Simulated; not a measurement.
# Br8Sb2, a composed functional: a self-consistent calculation at fixed positions

Program: an electronic-structure code (development build), plane waves with its own PAW datasets. The cell is a known structure type with other elements put in, at an estimated volume. It was generated, and needn't be a real material.

## Input

Lengths are in Å, energies in eV and positions fractional. Keys for the starting density, mixing and convergence are left out.

```yaml
crystal:
  lattice:
    - [-4.479364, 4.479364, 4.039245]
    - [4.479364, -4.479364, 4.039245]
    - [4.479364, 4.479364, -4.039245]
  atoms:
    - { symbol: Br, position: [0.361, 0.804, 0.557] }
    - { symbol: Br, position: [0.804, 0.747, 0.443] }
    - { symbol: Br, position: [0.747, 0.804, 0.943] }
    - { symbol: Br, position: [0.804, 0.361, 0.057] }
    - { symbol: Br, position: [0.639, 0.196, 0.443] }
    - { symbol: Br, position: [0.196, 0.639, 0.943] }
    - { symbol: Br, position: [0.253, 0.196, 0.057] }
    - { symbol: Br, position: [0.196, 0.253, 0.557] }
    - { symbol: Sb, position: [0.125, 0.875, 0.25] }
    - { symbol: Sb, position: [0.875, 0.125, 0.75] }
kpoints:
  mp_grid: { grid: [3, 3, 3], shift: [0.5, 0.5, 0.5] }
magnetization:
  spin_polarized: false
scf:
  occupations: { method: cold, width: 0.0549 }
  lower_state_search: "off"
hamiltonian:
  pseudopotentials: { kind: paw }
  xc:
    exchange: { pbe: { weight: 1.0, kappa: 0.987, mu: 0.1132 } }
    correlation: pbe
basis:
  ecutwfc: 420
```

## Result

- Free energy: -34578.3430 eV per cell, -3457.8343 eV per atom (its zero depends on the PAW datasets)
- Energy extrapolated to zero smearing: -34578.3419 eV per cell
- Valence electrons: 86
- k-points at the start of the run: 6
- Spin: not polarised

Electrons near each atom are the smooth valence density's integral over a sphere (radii in Å: Br 1.40, Sb 1.40). The spheres may overlap, only waves up to 11 Å⁻¹ are summed, and the values aren't ionic charges.

| Atom | Electrons |
|---|---|
| Br 1 | 5.94 |
| Br 2 | 5.94 |
| Br 3 | 5.94 |
| Br 4 | 5.94 |
| Br 5 | 5.94 |
| Br 6 | 5.94 |
| Br 7 | 5.94 |
| Br 8 | 5.94 |
| Sb 9 | 12.70 |
| Sb 10 | 12.70 |

Long-wave Fourier components of the smooth valence density, as its integral over the cell times exp(-iG·r), in electrons:

| h k l | d, Å | Re | Im |
|---|---|---|---|
| 0 1 0 | 6.000 | 17.8 | 0.00 |
| 0 1 -1 | 6.000 | -17.8 | 0.00 |
| 1 0 0 | 6.000 | 17.8 | 0.00 |
| 1 0 -1 | 6.000 | 17.8 | 0.00 |
| 1 -1 1 | 4.479 | -26.6 | 0.00 |
| 1 -1 -1 | 4.479 | 26.6 | 0.00 |
| 0 1 1 | 3.589 | 5.39 | 0.00 |
| 0 1 -2 | 3.589 | -5.39 | 0.00 |
| 1 0 1 | 3.589 | -5.39 | 0.00 |
| 1 0 -2 | 3.589 | -5.39 | 0.00 |
| 1 -2 0 | 3.589 | -5.39 | 0.00 |
| 1 -2 1 | 3.589 | -5.39 | 0.00 |
| 2 -1 0 | 3.589 | -5.39 | 0.00 |
| 2 -1 -1 | 3.589 | 5.39 | 0.00 |

This state isn't known to be the ground state.
